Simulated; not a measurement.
# Nb12N12, a composed functional: a self-consistent calculation at fixed positions

Program: an electronic-structure code (development build), plane waves with its own PAW datasets. The cell is a slab in vacuum. It was generated, and needn't be a real material.

## Input

Lengths are in Å, energies in eV and positions fractional. Keys for the starting density, mixing and convergence are left out.

```yaml
crystal:
  lattice:
    - [3.074431, 0.0, 0.0]
    - [1.533365, 2.662681, 0.0]
    - [0.0, 0.0, 45.92212049]
  atoms:
    - { symbol: Nb, position: [0.042556, 0.085404, 0.18509598] }
    - { symbol: Nb, position: [0.420203, 0.378077, 0.23932135] }
    - { symbol: Nb, position: [0.75925, 0.743617, 0.29486874] }
    - { symbol: Nb, position: [0.107523, 0.051687, 0.34934356] }
    - { symbol: Nb, position: [0.402564, 0.44424, 0.40490871] }
    - { symbol: Nb, position: [0.748451, 0.763115, 0.45816708] }
    - { symbol: Nb, position: [0.101583, 0.055602, 0.51413023] }
    - { symbol: Nb, position: [0.364933, 0.414062, 0.56876388] }
    - { symbol: Nb, position: [0.776318, 0.733017, 0.62342089] }
    - { symbol: Nb, position: [0.055668, 0.092831, 0.6772333] }
    - { symbol: Nb, position: [0.430196, 0.40372, 0.73204541] }
    - { symbol: Nb, position: [0.79683, 0.708322, 0.78611381] }
    - { symbol: "N", position: [0.757095, 0.753618, 0.21353396] }
    - { symbol: "N", position: [0.085194, 0.06692, 0.26857964] }
    - { symbol: "N", position: [0.445577, 0.378074, 0.31867543] }
    - { symbol: "N", position: [0.771151, 0.741418, 0.37562239] }
    - { symbol: "N", position: [0.093732, 0.073141, 0.4293666] }
    - { symbol: "N", position: [0.486349, 0.410977, 0.48226901] }
    - { symbol: "N", position: [0.781735, 0.68202, 0.53989053] }
    - { symbol: "N", position: [0.072425, 0.0854, 0.59557432] }
    - { symbol: "N", position: [0.383566, 0.453119, 0.64806378] }
    - { symbol: "N", position: [0.763782, 0.70794, 0.70493599] }
    - { symbol: "N", position: [0.052359, 0.119409, 0.7568247] }
    - { symbol: "N", position: [0.427426, 0.420369, 0.81490402] }
kpoints:
  mp_grid: { grid: [7, 7, 1], shift: [0.0, 0.5, 0.0] }
magnetization:
  spin_polarized: false
scf:
  occupations: { method: methfessel_paxton, width: 0.0126 }
  lower_state_search: "off"
hamiltonian:
  pseudopotentials: { kind: paw }
  xc: { exchange: r2scan, correlation: pbe }
efield:
  axis: 3
  dipole_correction: true
  amplitude: 0.184
basis:
  ecutwfc: 500
```

## Result

- Free energy: -59397.8871 eV per cell, -2474.9120 eV per atom (its zero depends on the PAW datasets)
- Energy extrapolated to zero smearing: -59397.8870 eV per cell
- Valence electrons: 216
- k-points at the start of the run: 25
- Spin: not polarised

Electrons near each atom are the smooth valence density's integral over a sphere (radii in Å: Nb 1.40, N 1.02). The spheres may overlap, only waves up to 11 Å⁻¹ are summed, and the values aren't ionic charges.

| Atom | Electrons |
|---|---|
| Nb 1 | 11.36 |
| Nb 2 | 11.86 |
| Nb 3 | 12.07 |
| Nb 4 | 11.79 |
| Nb 5 | 11.95 |
| Nb 6 | 12.01 |
| Nb 7 | 11.81 |
| Nb 8 | 11.89 |
| Nb 9 | 12.02 |
| Nb 10 | 11.81 |
| Nb 11 | 12.04 |
| Nb 12 | 11.59 |
| N 13 | 5.20 |
| N 14 | 5.19 |
| N 15 | 5.24 |
| N 16 | 5.19 |
| N 17 | 5.26 |
| N 18 | 5.22 |
| N 19 | 5.23 |
| N 20 | 5.22 |
| N 21 | 5.26 |
| N 22 | 5.21 |
| N 23 | 5.26 |
| N 24 | 4.66 |

Long-wave Fourier components of the smooth valence density, as its integral over the cell times exp(-iG·r), in electrons:

| h k l | d, Å | Re | Im |
|---|---|---|---|
| 0 0 1 | 45.922 | -92.2 | -3.83 |
| 0 0 2 | 22.961 | -43.5 | -3.67 |
| 0 0 3 | 15.307 | 4.13 | 0.39 |
| 0 0 4 | 11.480 | 23.0 | 4.59 |
| 0 0 5 | 9.184 | 15.5 | 2.39 |
| 0 0 6 | 7.654 | -4.32 | -0.02 |
| 0 0 7 | 6.560 | -11.2 | -5.29 |
| 0 0 8 | 5.740 | -8.94 | -2.78 |
| 0 0 9 | 5.103 | 2.85 | 3.84 |
| 0 0 10 | 4.592 | 7.93 | 2.15 |
| 0 0 11 | 4.175 | 6.13 | 1.57 |
| 0 0 12 | 3.827 | -3.78 | -0.80 |
| 0 0 13 | 3.533 | -4.98 | -3.32 |
| 0 0 14 | 3.280 | -2.94 | -4.25 |

This state isn't known to be the ground state.
